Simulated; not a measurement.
# TmSn, PBE +U with spin-orbit coupling: a self-consistent calculation at fixed positions

Program: an electronic-structure code (development build), plane waves with its own PAW datasets. The cell is a known structure type with other elements put in, then strained and with its atoms displaced. It was generated, and needn't be a real material.

## Input

Lengths are in Å, energies in eV and positions fractional. Keys for the starting density, mixing and convergence are left out.

```yaml
crystal:
  lattice:
    - [0.044155, 3.020915, 2.957382]
    - [3.067753, 0.014013, 2.987524]
    - [3.037617, 3.020922, 0.044148]
  atoms:
    - { symbol: Tm, position: [0.966531, 0.99625, 0.028194], spin: 2, spin_axis: [0.01044, 0.71454, 0.69951] }
    - { symbol: Sn, position: [0.501574, 0.507796, 0.495656] }
kpoints:
  mp_grid: { grid: [5, 5, 5], shift: [0.5, 0.5, 0.0] }
magnetization:
  noncollinear: true
  spin_orbit: true
scf:
  occupations: { method: fermi_dirac, width: 0.0505 }
hamiltonian:
  pseudopotentials: { kind: paw_fr }
  xc: pbe
  hubbard:
    projectors: all-electron-ortho-atomic
    sites: [{ species: Tm, l: f, u_eff: 6.78 }]
basis:
  ecutwfc: 420
```

## Result

- Free energy: -18952.6471 eV per cell, -9476.3235 eV per atom (its zero depends on the PAW datasets)
- Energy extrapolated to zero smearing: -18952.6382 eV per cell
- Valence electrons: 37
- k-points at the start of the run: 125
- Spin: spinor wavefunctions
- Total spin moment of the cell: about (1.4, -0.1, 0.3) μB

Electrons near each atom are the smooth valence density's integral over a sphere (radii in Å: Tm 1.40, Sn 1.40). The spheres may overlap, only waves up to 11 Å⁻¹ are summed, and the values aren't ionic charges. The spin moments are the program's own, under a smooth weight round each atom that overlaps its neighbours', so an atom can show some of a neighbour's spin and they needn't add up to the total.

| Atom | Electrons | Spin moment (x, y, z), μB |
|---|---|---|
| Tm 1 | 20.78 | 1.39, -0.09, 0.29 |
| Sn 2 | 12.47 | 0.00, 0.00, 0.00 |

Eigenvalues of the Hubbard occupation matrices (spin and orbital together):

- Tm 1 4f: 0.01 0.02 1.00 1.00 1.00 1.00 1.00 1.00 1.00 1.00 1.00 1.00 1.00 1.00

Long-wave Fourier components of the smooth valence density, as its integral over the cell times exp(-iG·r), in electrons:

| h k l | d, Å | Re | Im |
|---|---|---|---|
| 1 1 1 | 3.501 | 7.60 | 1.25 |
| 0 1 0 | 3.479 | 7.62 | 0.85 |
| 1 0 0 | 3.433 | 7.22 | 3.59 |
| 0 0 1 | 3.432 | 7.33 | -3.20 |
| 0 1 1 | 3.030 | 23.7 | -2.56 |
| 1 0 1 | 3.014 | 23.7 | 0.66 |
| 1 1 0 | 2.950 | 22.9 | 3.06 |
| 1 1 2 | 2.142 | 17.8 | -1.49 |
| 1 2 1 | 2.140 | 17.8 | 0.52 |
| 1 -1 0 | 2.132 | 17.6 | 2.48 |
| 2 1 1 | 2.113 | 17.2 | 2.94 |
| 0 1 -1 | 2.103 | 17.3 | 1.97 |
| 1 0 -1 | 2.088 | 16.5 | 4.30 |
| 1 2 2 | 1.837 | 5.89 | -0.76 |

This state isn't known to be the ground state. An open f shell has many self-consistent states, and a run often ends in a higher one.
